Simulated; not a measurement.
# Ca2Sb2Cu2, r2SCAN: a self-consistent calculation at fixed positions

Program: an electronic-structure code (development build), plane waves with its own PAW datasets. The cell is strained, with displaced atoms. It was generated, and needn't be a real material.

## Input

Lengths are in Å, energies in eV and positions fractional. Keys for the starting density, mixing and convergence are left out.

```yaml
crystal:
  lattice:
    - [4.397284, 0.099872, 0.085703]
    - [-2.11215, 3.692683, 0.066461]
    - [0.15685, 0.231007, 7.976598]
  atoms:
    - { symbol: Ca, position: [0.075512, 0.996228, 0.011062] }
    - { symbol: Ca, position: [0.952625, 0.010162, 0.488192] }
    - { symbol: Sb, position: [0.322662, 0.664067, 0.778689] }
    - { symbol: Sb, position: [0.77546, 0.376844, 0.240299] }
    - { symbol: Cu, position: [0.435262, 0.704557, 0.262456] }
    - { symbol: Cu, position: [0.658726, 0.32267, 0.721802] }
kpoints:
  mp_grid: { grid: [5, 5, 3], shift: [0.0, 0.0, 0.5] }
magnetization:
  spin_polarized: false
scf:
  occupations: { method: methfessel_paxton, width: 0.0172 }
  lower_state_search: "off"
hamiltonian:
  pseudopotentials: { kind: paw }
  xc: r2scan
basis:
  ecutwfc: 500
```

## Result

- Free energy: -29907.5428 eV per cell, -4984.5905 eV per atom (its zero depends on the PAW datasets)
- Energy extrapolated to zero smearing: -29907.5428 eV per cell
- Valence electrons: 88
- k-points at the start of the run: 38
- Spin: not polarised

Electrons near each atom are the smooth valence density's integral over a sphere (radii in Å: Ca 1.40, Sb 1.40, Cu 1.40). The spheres may overlap, only waves up to 11 Å⁻¹ are summed, and the values aren't ionic charges.

| Atom | Electrons |
|---|---|
| Ca 1 | 8.56 |
| Ca 2 | 8.49 |
| Sb 3 | 13.39 |
| Sb 4 | 13.48 |
| Cu 5 | 18.72 |
| Cu 6 | 18.64 |

Long-wave Fourier components of the smooth valence density, as the integral over the cell of the density times exp(-iG·r), in electrons:

| h k l | d, Å | Re | Im |
|---|---|---|---|
| 0 0 1 | 7.962 | -1.31 | -1.67 |
| 0 0 2 | 3.981 | -38.7 | -0.51 |
| 1 0 0 | 3.861 | -14.1 | 7.04 |
| 0 1 0 | 3.735 | -11.3 | 2.40 |
| 1 -1 0 | 3.715 | -12.3 | 3.91 |
| 1 0 1 | 3.562 | 1.46 | -8.62 |
| 0 1 1 | 3.458 | 13.3 | 1.78 |
| 1 0 -1 | 3.392 | 1.88 | -6.64 |
| 1 -1 1 | 3.371 | 13.9 | -6.96 |
| 1 -1 -1 | 3.362 | -14.4 | 1.23 |
| 0 1 -1 | 3.310 | -12.9 | 4.06 |
| 1 0 2 | 2.862 | 40.5 | -8.56 |
| 0 1 2 | 2.805 | 20.5 | -1.81 |
| 1 -1 2 | 2.720 | 18.3 | -3.20 |

This state isn't known to be the ground state.
